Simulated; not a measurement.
# O6B2Lu2, a composed functional: a self-consistent calculation at fixed positions

Program: an electronic-structure code (development build), plane waves with its own PAW datasets. The cell is a known structure type with other elements put in, at an estimated volume. It was generated, and needn't be a real material.

## Input

Lengths are in Å, energies in eV and positions fractional. Keys for the starting density, mixing and convergence are left out.

```yaml
crystal:
  lattice:
    - [4.964073, 0.0, 0.0]
    - [-2.482036, 4.299014, 0.0]
    - [-2.482036, 1.433005, 5.318845]
  atoms:
    - { symbol: O, position: [0.96038, 0.75, 0.75] }
    - { symbol: O, position: [0.25, 0.46038, 0.75] }
    - { symbol: O, position: [0.53962, 0.03962, 0.75] }
    - { symbol: O, position: [0.03962, 0.25, 0.25] }
    - { symbol: O, position: [0.75, 0.53962, 0.25] }
    - { symbol: O, position: [0.46038, 0.96038, 0.25] }
    - { symbol: B, position: [0.25, 0.75, 0.75] }
    - { symbol: B, position: [0.75, 0.25, 0.25] }
    - { symbol: Lu, position: [0.0, 0.0, 0.0] }
    - { symbol: Lu, position: [0.5, 0.5, 0.5] }
kpoints:
  mp_grid: { grid: [4, 4, 4], shift: [0.0, 0.0, 0.0] }
magnetization:
  spin_polarized: false
scf:
  occupations: { method: fermi_dirac }
  lower_state_search: "off"
hamiltonian:
  pseudopotentials: { kind: paw }
  xc:
    exchange: { pbe: { weight: 1.0, kappa: 1.208, mu: 0.1376 } }
    correlation: pbesol
basis:
  ecutwfc: 420
```

## Result

- Free energy: -32969.0461 eV per cell, -3296.9046 eV per atom (its zero depends on the PAW datasets)
- Energy extrapolated to zero smearing: -32969.0461 eV per cell
- Valence electrons: 92
- k-points at the start of the run: 13
- Spin: not polarised

Electrons near each atom are the smooth valence density's integral over a sphere (radii in Å: O 0.95, B 1.15, Lu 1.40). The spheres may overlap, only waves up to 11 Å⁻¹ are summed, and the values aren't ionic charges.

| Atom | Electrons |
|---|---|
| O 1 | 5.85 |
| O 2 | 5.85 |
| O 3 | 5.85 |
| O 4 | 5.85 |
| O 5 | 5.85 |
| O 6 | 5.85 |
| B 7 | 4.60 |
| B 8 | 4.60 |
| Lu 9 | 23.09 |
| Lu 10 | 23.09 |

Long-wave Fourier components of the smooth valence density, as its integral over the cell times exp(-iG·r), in electrons:

| h k l | d, Å | Re | Im |
|---|---|---|---|
| 0 1 1 | 3.785 | 30.2 | 0.00 |
| 1 0 -1 | 3.785 | 30.2 | 0.00 |
| 1 -1 0 | 3.785 | 30.2 | 0.00 |
| 1 -1 -2 | 2.924 | 40.6 | 0.00 |
| 0 1 -1 | 2.924 | 40.6 | 0.00 |
| 1 0 1 | 2.924 | 40.6 | 0.00 |
| 0 0 2 | 2.659 | 5.09 | 0.00 |
| 2 -1 -1 | 2.482 | 21.3 | 0.00 |
| 1 1 0 | 2.482 | 21.3 | 0.00 |
| 1 -2 -1 | 2.482 | 21.3 | 0.00 |
| 1 1 1 | 2.249 | -17.1 | 0.00 |
| 2 -1 0 | 2.249 | 17.1 | 0.00 |
| 2 -1 -2 | 2.249 | -17.1 | 0.00 |
| 1 1 -1 | 2.249 | 17.1 | 0.00 |

This state isn't known to be the ground state.
